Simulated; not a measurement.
# O4Nd2, r2SCAN: a self-consistent calculation at fixed positions

Program: an electronic-structure code (development build), plane waves with its own PAW datasets. The cell is a known structure type with other elements put in, at an estimated volume. It was generated, and needn't be a real material.

## Input

Lengths are in Å, energies in eV and positions fractional. Keys for the starting density, mixing and convergence are left out.

```yaml
crystal:
  lattice:
    - [5.286975, 0.0, 0.0]
    - [0.0, 5.286975, 0.0]
    - [0.0, 0.0, 3.639285]
  atoms:
    - { symbol: O, position: [0.307, 0.307, 0.0] }
    - { symbol: O, position: [0.193, 0.807, 0.5] }
    - { symbol: O, position: [0.693, 0.693, 0.0] }
    - { symbol: O, position: [0.807, 0.193, 0.5] }
    - { symbol: Nd, position: [0.0, 0.0, 0.0] }
    - { symbol: Nd, position: [0.5, 0.5, 0.5] }
kpoints:
  mp_grid: { grid: [4, 4, 5], shift: [0.5, 0.5, 0.0] }
magnetization:
  spin_polarized: false
scf:
  occupations: { method: gaussian, width: 0.0812 }
  lower_state_search: standard
hamiltonian:
  pseudopotentials: { kind: paw }
  xc: r2scan
basis:
  ecutwfc: 500
```

## Result

- Free energy: -16968.2983 eV per cell, -2828.0497 eV per atom (its zero depends on the PAW datasets)
- Energy extrapolated to zero smearing: -16968.2874 eV per cell
- Valence electrons: 52
- k-points at the start of the run: 9
- Spin: not polarised

Electrons near each atom are the smooth valence density's integral over a sphere (radii in Å: O 0.95, Nd 1.40). The spheres may overlap, only waves up to 11 Å⁻¹ are summed, and the values aren't ionic charges.

| Atom | Electrons |
|---|---|
| O 1 | 5.62 |
| O 2 | 5.62 |
| O 3 | 5.62 |
| O 4 | 5.62 |
| Nd 5 | 11.50 |
| Nd 6 | 11.50 |

Long-wave Fourier components of the smooth valence density, as its integral over the cell times exp(-iG·r), in electrons:

| h k l | d, Å | Re | Im |
|---|---|---|---|
| 1 1 0 | 3.739 | 18.7 | 0.00 |
| 1 -1 0 | 3.739 | 18.7 | 0.00 |
| 0 1 1 | 2.998 | 6.51 | 0.00 |
| 0 1 -1 | 2.998 | 6.51 | 0.00 |
| 1 0 1 | 2.998 | 6.51 | 0.00 |
| 1 0 -1 | 2.998 | 6.51 | 0.00 |
| 0 2 0 | 2.643 | -1.43 | 0.00 |
| 2 0 0 | 2.643 | -1.43 | 0.00 |
| 1 1 1 | 2.608 | -14.3 | 0.00 |
| 1 1 -1 | 2.608 | -14.3 | 0.00 |
| 1 -1 1 | 2.608 | 14.3 | 0.00 |
| 1 -1 -1 | 2.608 | 14.3 | 0.00 |
| 1 2 0 | 2.364 | 9.10 | 0.00 |
| 1 -2 0 | 2.364 | -9.10 | 0.00 |

This state isn't known to be the ground state.
